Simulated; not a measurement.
# OSr2N, a composed functional: a self-consistent calculation at fixed positions

Program: an electronic-structure code (development build), plane waves with its own PAW datasets. The cell is a known structure type with other elements put in, at an estimated volume. It was generated, and needn't be a real material.

## Input

Lengths are in Å, energies in eV and positions fractional. Keys for the starting density, mixing and convergence are left out.

```yaml
crystal:
  lattice:
    - [1.768366, 3.062898, 0.0]
    - [-1.768366, 3.062898, 0.0]
    - [-1.768366, 1.020963, 6.794779]
  atoms:
    - { symbol: O, position: [0.0, 0.0, 0.0] }
    - { symbol: Sr, position: [0.2764, 0.4472, 0.8292] }
    - { symbol: Sr, position: [0.7236, 0.5528, 0.1708] }
    - { symbol: "N", position: [0.5, 0.0, 0.5] }
kpoints:
  mp_grid: { grid: [4, 4, 2], shift: [0, 0, 0] }
magnetization:
  spin_polarized: false
scf:
  occupations: { method: fermi_dirac }
hamiltonian:
  pseudopotentials: { kind: paw }
  xc:
    exchange: pbe
    correlation: pbe
    exx: [{ coeff: 0.353, omega: 0.798 }, { coeff: 0.111 }]
basis:
  ecutwfc: 420
```

## Result

The hybrid ran on the mesh above. Its free energy and density were then corrected to a 6×6×3 mesh, by adding the change that a PBE run showed between the two meshes.

- Free energy: -8044.7836 eV per cell, -2011.1959 eV per atom (its zero depends on the PAW datasets)
- Valence electrons: 31
- k-points at the start of the run: 14
- Spin: not polarised

Electrons near each atom are the smooth valence density's integral over a sphere (radii in Å: O 0.95, Sr 1.40, N 1.02). The spheres may overlap, only waves up to 11 Å⁻¹ are summed, and the values aren't ionic charges.

| Atom | Electrons |
|---|---|
| O 1 | 5.85 |
| Sr 2 | 8.25 |
| Sr 3 | 8.25 |
| N 4 | 4.34 |

Long-wave Fourier components of the smooth valence density, as its integral over the cell times exp(-iG·r), in electrons:

| h k l | d, Å | Re | Im |
|---|---|---|---|
| 0 0 1 | 6.795 | 8.68 | 0.00 |
| 0 0 2 | 3.397 | 3.06 | 0.00 |
| 0 1 1 | 3.029 | -0.28 | 0.00 |
| 1 0 0 | 3.029 | -0.28 | 0.00 |
| 1 1 0 | 3.029 | -0.28 | 0.00 |
| 1 0 -1 | 2.933 | -0.69 | 0.00 |
| 0 1 0 | 2.933 | -0.69 | 0.00 |
| 1 1 1 | 2.933 | -0.69 | 0.00 |
| 0 1 2 | 2.625 | 13.3 | 0.00 |
| 1 0 1 | 2.625 | 13.3 | 0.00 |
| 1 1 -1 | 2.625 | 13.3 | 0.00 |
| 0 1 -1 | 2.449 | -3.92 | 0.00 |
| 1 0 -2 | 2.449 | -3.92 | 0.00 |
| 1 1 2 | 2.449 | -3.92 | 0.00 |

This state isn't known to be the ground state.
